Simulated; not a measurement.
# Ni4Mo2, r2SCAN: a self-consistent calculation at fixed positions

Program: an electronic-structure code (development build), plane waves with its own PAW datasets. The cell is a known structure type with other elements put in, then strained and with its atoms displaced. It was generated, and needn't be a real material.

## Input

Lengths are in Å, energies in eV and positions fractional. Keys for the starting density, mixing and convergence are left out.

```yaml
crystal:
  lattice:
    - [-0.028106, 3.30903, 3.27404]
    - [3.235807, 0.016678, 3.229256]
    - [3.224747, 3.253186, 0.027739]
  atoms:
    - { symbol: Ni, position: [0.608746, 0.627066, 0.640281] }
    - { symbol: Ni, position: [0.121541, 0.663763, 0.606219] }
    - { symbol: Ni, position: [0.620345, 0.610503, 0.145008] }
    - { symbol: Ni, position: [0.657974, 0.115625, 0.619156] }
    - { symbol: Mo, position: [0.978311, 0.000716, 0.0229] }
    - { symbol: Mo, position: [0.242421, 0.253111, 0.240154] }
kpoints:
  mp_grid: { grid: [5, 5, 5], shift: [0.0, 0.5, 0.5] }
magnetization:
  spin_polarized: false
scf:
  occupations: { method: cold, width: 0.0835 }
  lower_state_search: "off"
hamiltonian:
  pseudopotentials: { kind: paw }
  xc: r2scan
basis:
  ecutwfc: 500
```

## Result

- Free energy: -33315.5516 eV per cell, -5552.5919 eV per atom (its zero depends on the PAW datasets)
- Energy extrapolated to zero smearing: -33315.5512 eV per cell
- Valence electrons: 100
- k-points at the start of the run: 63
- Spin: not polarised

Electrons near each atom are the smooth valence density's integral over a sphere (radii in Å: Ni 1.38, Mo 1.40). The spheres may overlap, only waves up to 11 Å⁻¹ are summed, and the values aren't ionic charges.

| Atom | Electrons |
|---|---|
| Ni 1 | 18.38 |
| Ni 2 | 18.49 |
| Ni 3 | 18.44 |
| Ni 4 | 18.52 |
| Mo 5 | 12.86 |
| Mo 6 | 12.86 |

Long-wave Fourier components of the smooth valence density, as the integral over the cell of the density times exp(-iG·r), in electrons:

| h k l | d, Å | Re | Im |
|---|---|---|---|
| 1 0 0 | 3.804 | -10.0 | 13.8 |
| 1 1 1 | 3.760 | -14.7 | -9.48 |
| 0 1 0 | 3.735 | -9.22 | 13.7 |
| 0 0 1 | 3.718 | -13.1 | 8.39 |
| 1 0 1 | 3.272 | -2.88 | -0.99 |
| 0 1 1 | 3.244 | -4.26 | -1.48 |
| 1 1 0 | 3.237 | 8.09 | 0.52 |
| 2 1 1 | 2.327 | 10.5 | -2.10 |
| 1 -1 0 | 2.318 | 11.6 | 1.77 |
| 1 0 -1 | 2.297 | 10.3 | 0.24 |
| 1 1 2 | 2.290 | 10.8 | 1.99 |
| 1 2 1 | 2.286 | 9.99 | -1.82 |
| 0 1 -1 | 2.276 | 10.1 | -5.57 |
| 2 0 1 | 1.989 | 17.8 | 18.5 |

This state isn't known to be the ground state. Spin polarisation was switched off, and a magnetic state may lie much lower.
